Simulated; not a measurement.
# O5Sr6B2P2, PBE: a self-consistent calculation at fixed positions

Program: an electronic-structure code (development build), plane waves with its own PAW datasets. The cell is a crystal's, with a point defect. It was generated, and needn't be a real material.

## Input

Lengths are in Å, energies in eV and positions fractional. Keys for the starting density, mixing and convergence are left out.

```yaml
crystal:
  lattice:
    - [5.141331, -0.045909, -0.023032]
    - [-2.610424, 4.474254, 0.007621]
    - [-0.055647, -0.010865, 12.568332]
  atoms:
    - { symbol: O, position: [0.514391, 0.020576, 0.250268] }
    - { symbol: O, position: [0.970292, 0.478145, 0.254397] }
    - { symbol: O, position: [0.491191, 0.984534, 0.750648] }
    - { symbol: O, position: [0.520254, 0.501426, 0.253589] }
    - { symbol: O, position: [0.024886, 0.516147, 0.750591] }
    - { symbol: Sr, position: [0.998281, 0.992325, 0.25046] }
    - { symbol: Sr, position: [0.004797, 0.993674, 0.74658] }
    - { symbol: Sr, position: [0.332808, 0.677766, 0.098228] }
    - { symbol: Sr, position: [0.659903, 0.327747, 0.606991] }
    - { symbol: Sr, position: [0.344972, 0.671234, 0.394932] }
    - { symbol: Sr, position: [0.668551, 0.328258, 0.8999] }
    - { symbol: B, position: [0.357712, 0.699374, 0.755526] }
    - { symbol: B, position: [0.654952, 0.334032, 0.25179] }
    - { symbol: P, position: [0.000353, 0.001822, 0.996697] }
    - { symbol: P, position: [0.013073, 0.998874, 0.50141] }
kpoints:
  mp_grid: { grid: [4, 4, 2], shift: [0.0, 0.0, 0.0] }
magnetization:
  spin_polarized: false
scf:
  occupations: { method: fermi_dirac }
  lower_state_search: "off"
hamiltonian:
  pseudopotentials: { kind: paw }
  xc: pbe
basis:
  ecutwfc: 420
```

## Result

- Free energy: -25943.4239 eV per cell, -1729.5616 eV per atom (its zero depends on the PAW datasets)
- Energy extrapolated to zero smearing: -25943.4236 eV per cell
- Valence electrons: 106
- k-points at the start of the run: 20
- Spin: not polarised

Electrons near each atom are the smooth valence density's integral over a sphere (radii in Å: O 0.95, Sr 1.40, B 1.15, P 1.39). The spheres may overlap, only waves up to 11 Å⁻¹ are summed, and the values aren't ionic charges.

| Atom | Electrons |
|---|---|
| O 1 | 5.89 |
| O 2 | 5.88 |
| O 3 | 6.00 |
| O 4 | 5.92 |
| O 5 | 5.81 |
| Sr 6 | 8.16 |
| Sr 7 | 8.15 |
| Sr 8 | 8.08 |
| Sr 9 | 8.11 |
| Sr 10 | 8.14 |
| Sr 11 | 8.09 |
| B 12 | 4.50 |
| B 13 | 5.30 |
| P 14 | 4.42 |
| P 15 | 4.42 |

Long-wave Fourier components of the smooth valence density, as its integral over the cell times exp(-iG·r), in electrons:

| h k l | d, Å | Re | Im |
|---|---|---|---|
| 0 0 1 | 12.568 | 0.04 | -5.57 |
| 0 0 2 | 6.284 | -32.2 | 0.75 |
| 1 -1 0 | 4.486 | -11.2 | -1.47 |
| 0 1 0 | 4.451 | 0.76 | 0.69 |
| 1 0 0 | 4.418 | -1.47 | 0.74 |
| 1 -1 -1 | 4.234 | -9.64 | 5.52 |
| 1 -1 1 | 4.216 | 7.50 | -5.01 |
| 0 1 -1 | 4.198 | -7.83 | -5.18 |
| 0 1 1 | 4.193 | 8.04 | 5.43 |
| 0 0 3 | 4.189 | 2.54 | 5.32 |
| 1 0 -1 | 4.179 | 6.88 | -4.97 |
| 1 0 1 | 4.156 | -6.48 | 5.17 |
| 1 -1 -2 | 3.663 | 8.06 | 1.17 |
| 1 -1 2 | 3.640 | 6.44 | 1.06 |

This state isn't known to be the ground state.
